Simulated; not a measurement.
# Lu4N4, PBE: a self-consistent calculation at fixed positions

Program: an electronic-structure code (development build), plane waves with its own PAW datasets. The cell is strained, with displaced atoms. It was generated, and needn't be a real material.

## Input

Lengths are in Å, energies in eV and positions fractional. Keys for the starting density, mixing and convergence are left out.

```yaml
crystal:
  lattice:
    - [-2.489186, 4.839653, 2.416953]
    - [2.472352, -2.47027, 4.917961]
    - [2.287133, 2.312051, 0.0135]
  atoms:
    - { symbol: Lu, position: [0.0122, 0.993654, 0.986444] }
    - { symbol: Lu, position: [0.005154, 0.511322, 0.447231] }
    - { symbol: Lu, position: [0.539636, 0.747157, 0.755294] }
    - { symbol: Lu, position: [0.536503, 0.257999, 0.295147] }
    - { symbol: "N", position: [0.277131, 0.398524, 0.855065] }
    - { symbol: "N", position: [0.249087, 0.901913, 0.403859] }
    - { symbol: "N", position: [0.722721, 0.174869, 0.705197] }
    - { symbol: "N", position: [0.800294, 0.64454, 0.162992] }
kpoints:
  mp_grid: { grid: [3, 3, 6], shift: [0.5, 0.0, 0.0] }
magnetization:
  spin_polarized: false
scf:
  occupations: { method: fermi_dirac }
  lower_state_search: "off"
hamiltonian:
  pseudopotentials: { kind: paw }
  xc: pbe
basis:
  ecutwfc: 420
```

## Result

- Free energy: -60477.2536 eV per cell, -7559.6567 eV per atom (its zero depends on the PAW datasets)
- Energy extrapolated to zero smearing: -60477.2523 eV per cell
- Valence electrons: 120
- k-points at the start of the run: 28
- Spin: not polarised

Electrons near each atom are the smooth valence density's integral over a sphere (radii in Å: Lu 1.40, N 1.02). The spheres may overlap, only waves up to 11 Å⁻¹ are summed, and the values aren't ionic charges.

| Atom | Electrons |
|---|---|
| Lu 1 | 23.17 |
| Lu 2 | 23.33 |
| Lu 3 | 23.02 |
| Lu 4 | 23.44 |
| N 5 | 4.81 |
| N 6 | 4.83 |
| N 7 | 4.98 |
| N 8 | 5.03 |

Long-wave Fourier components of the smooth valence density, as its integral over the cell times exp(-iG·r), in electrons:

| h k l | d, Å | Re | Im |
|---|---|---|---|
| 0 1 0 | 5.934 | -2.20 | 1.85 |
| 1 0 0 | 5.613 | 1.06 | 7.70 |
| 1 -1 0 | 4.505 | 0.51 | -6.57 |
| 1 1 0 | 3.753 | 0.98 | 2.58 |
| 1 0 1 | 3.135 | 5.20 | -7.11 |
| 0 0 1 | 3.112 | -3.36 | -2.36 |
| 0 2 0 | 2.967 | -0.87 | 0.43 |
| 1 -2 0 | 2.844 | 53.4 | -11.4 |
| 1 -1 1 | 2.828 | -0.46 | 18.1 |
| 0 1 1 | 2.818 | 2.71 | 11.0 |
| 2 0 0 | 2.806 | 50.0 | -16.9 |
| 2 -1 0 | 2.735 | -0.01 | -5.59 |
| 1 1 1 | 2.719 | 50.1 | -2.76 |
| 0 1 -1 | 2.698 | 50.3 | -2.65 |

This state isn't known to be the ground state.
